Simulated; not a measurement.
# Be4Sr2Pb4, RPBE: a self-consistent calculation at fixed positions

Program: an electronic-structure code (development build), plane waves with its own PAW datasets. The cell is a known structure type with other elements put in, at an estimated volume. It was generated, and needn't be a real material.

## Input

Lengths are in Å, energies in eV and positions fractional. Keys for the starting density, mixing and convergence are left out.

```yaml
crystal:
  lattice:
    - [-3.330893, 3.330893, 4.474469]
    - [3.330893, -3.330893, 4.474469]
    - [3.330893, 3.330893, -4.474469]
  atoms:
    - { symbol: Be, position: [0.872, 0.372, 0.244] }
    - { symbol: Be, position: [0.372, 0.128, 0.5] }
    - { symbol: Be, position: [0.128, 0.628, 0.756] }
    - { symbol: Be, position: [0.628, 0.872, 0.5] }
    - { symbol: Sr, position: [0.25, 0.25, 0.0] }
    - { symbol: Sr, position: [0.75, 0.75, 0.0] }
    - { symbol: Pb, position: [0.333, 0.833, 0.166] }
    - { symbol: Pb, position: [0.833, 0.667, 0.5] }
    - { symbol: Pb, position: [0.667, 0.167, 0.834] }
    - { symbol: Pb, position: [0.167, 0.333, 0.5] }
kpoints:
  mp_grid: { grid: [4, 4, 4], shift: [0.5, 0.5, 0.5] }
magnetization:
  spin_polarized: false
scf:
  occupations: { method: fermi_dirac, width: 0.0184 }
  lower_state_search: "off"
hamiltonian:
  pseudopotentials: { kind: paw }
  xc: rpbe
basis:
  ecutwfc: 420
```

## Result

- Free energy: -55144.3473 eV per cell, -5514.4347 eV per atom (its zero depends on the PAW datasets)
- Energy extrapolated to zero smearing: -55144.3431 eV per cell
- Valence electrons: 84
- k-points at the start of the run: 11
- Spin: not polarised

Electrons near each atom are the smooth valence density's integral over a sphere (radii in Å: Be 1.31, Sr 1.40, Pb 1.40). The spheres may overlap, only waves up to 11 Å⁻¹ are summed, and the values aren't ionic charges.

| Atom | Electrons |
|---|---|
| Be 1 | 3.74 |
| Be 2 | 3.74 |
| Be 3 | 3.74 |
| Be 4 | 3.74 |
| Sr 5 | 8.10 |
| Sr 6 | 8.10 |
| Pb 7 | 12.85 |
| Pb 8 | 12.85 |
| Pb 9 | 12.85 |
| Pb 10 | 12.85 |

Long-wave Fourier components of the smooth valence density, as its integral over the cell times exp(-iG·r), in electrons:

| h k l | d, Å | Re | Im |
|---|---|---|---|
| 0 0 1 | 4.711 | 0.77 | 0.00 |
| 1 -1 0 | 4.711 | 0.77 | 0.00 |
| 1 1 -1 | 4.474 | 32.9 | 0.00 |
| 1 -1 1 | 3.331 | -6.68 | 0.00 |
| 1 -1 -1 | 3.331 | -6.68 | 0.00 |
| 0 2 -1 | 3.244 | -19.6 | 0.00 |
| 1 1 0 | 3.244 | -19.6 | 0.00 |
| 1 1 -2 | 3.244 | -19.6 | 0.00 |
| 2 0 -1 | 3.244 | -19.6 | 0.00 |
| 0 1 1 | 2.827 | 19.3 | 0.00 |
| 0 1 -2 | 2.827 | -19.3 | 0.00 |
| 1 0 1 | 2.827 | -19.3 | 0.00 |
| 1 0 -2 | 2.827 | 19.3 | 0.00 |
| 1 -2 0 | 2.827 | -19.3 | 0.00 |

This state isn't known to be the ground state.
